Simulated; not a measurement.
# Be2B2Sn6, a composed functional: a self-consistent calculation at fixed positions

Program: an electronic-structure code (development build), plane waves with its own PAW datasets. The cell is a known structure type with other elements put in, at an estimated volume. It was generated, and needn't be a real material.

## Input

Lengths are in Å, energies in eV and positions fractional. Keys for the starting density, mixing and convergence are left out.

```yaml
crystal:
  lattice:
    - [2.849511, 4.93549, 0.0]
    - [-2.849511, 4.93549, 0.0]
    - [0.0, -3.290327, 5.901181]
  atoms:
    - { symbol: Be, position: [0.0, 0.0, 0.0] }
    - { symbol: Be, position: [0.5, 0.5, 0.5] }
    - { symbol: B, position: [0.25, 0.25, 0.75] }
    - { symbol: B, position: [0.75, 0.75, 0.25] }
    - { symbol: Sn, position: [0.55172, 0.94828, 0.75] }
    - { symbol: Sn, position: [0.25, 0.55172, 0.75] }
    - { symbol: Sn, position: [0.94828, 0.25, 0.75] }
    - { symbol: Sn, position: [0.44828, 0.05172, 0.25] }
    - { symbol: Sn, position: [0.75, 0.44828, 0.25] }
    - { symbol: Sn, position: [0.05172, 0.75, 0.25] }
kpoints:
  mp_grid: { grid: [4, 4, 3], shift: [0.0, 0.0, 0.5] }
magnetization:
  spin_polarized: false
scf:
  occupations: { method: fermi_dirac }
  lower_state_search: "off"
hamiltonian:
  pseudopotentials: { kind: paw }
  xc: { exchange: r2scan, correlation: pbesol }
basis:
  ecutwfc: 500
```

## Result

- Free energy: -36765.3729 eV per cell, -3676.5373 eV per atom (its zero depends on the PAW datasets)
- Energy extrapolated to zero smearing: -36765.3269 eV per cell
- Valence electrons: 94
- k-points at the start of the run: 17
- Spin: not polarised

Electrons near each atom are the smooth valence density's integral over a sphere (radii in Å: Be 1.31, B 1.15, Sn 1.40). The spheres may overlap, only waves up to 11 Å⁻¹ are summed, and the values aren't ionic charges.

| Atom | Electrons |
|---|---|
| Be 1 | 2.23 |
| Be 2 | 2.23 |
| B 3 | 4.82 |
| B 4 | 4.82 |
| Sn 5 | 12.84 |
| Sn 6 | 12.85 |
| Sn 7 | 12.85 |
| Sn 8 | 12.84 |
| Sn 9 | 12.85 |
| Sn 10 | 12.85 |

Long-wave Fourier components of the smooth valence density, as its integral over the cell times exp(-iG·r), in electrons:

| h k l | d, Å | Re | Im |
|---|---|---|---|
| 1 0 -1 | 4.311 | -9.62 | 0.00 |
| 1 1 0 | 4.311 | -9.60 | 0.00 |
| 0 1 -1 | 4.311 | -9.62 | 0.00 |
| 0 1 1 | 3.295 | 11.7 | 0.00 |
| 1 0 1 | 3.295 | 11.7 | 0.00 |
| 1 1 -2 | 3.295 | 11.7 | 0.00 |
| 0 0 2 | 2.951 | -50.3 | 0.00 |
| 1 2 -1 | 2.849 | -18.0 | 0.00 |
| 1 -1 0 | 2.849 | -18.0 | 0.00 |
| 2 1 -1 | 2.849 | -18.0 | 0.00 |
| 1 -1 1 | 2.566 | -35.1 | 0.00 |
| 1 -1 -1 | 2.566 | 35.1 | 0.00 |
| 2 1 0 | 2.566 | 35.1 | 0.00 |
| 2 1 -2 | 2.566 | -35.1 | 0.00 |

This state isn't known to be the ground state.
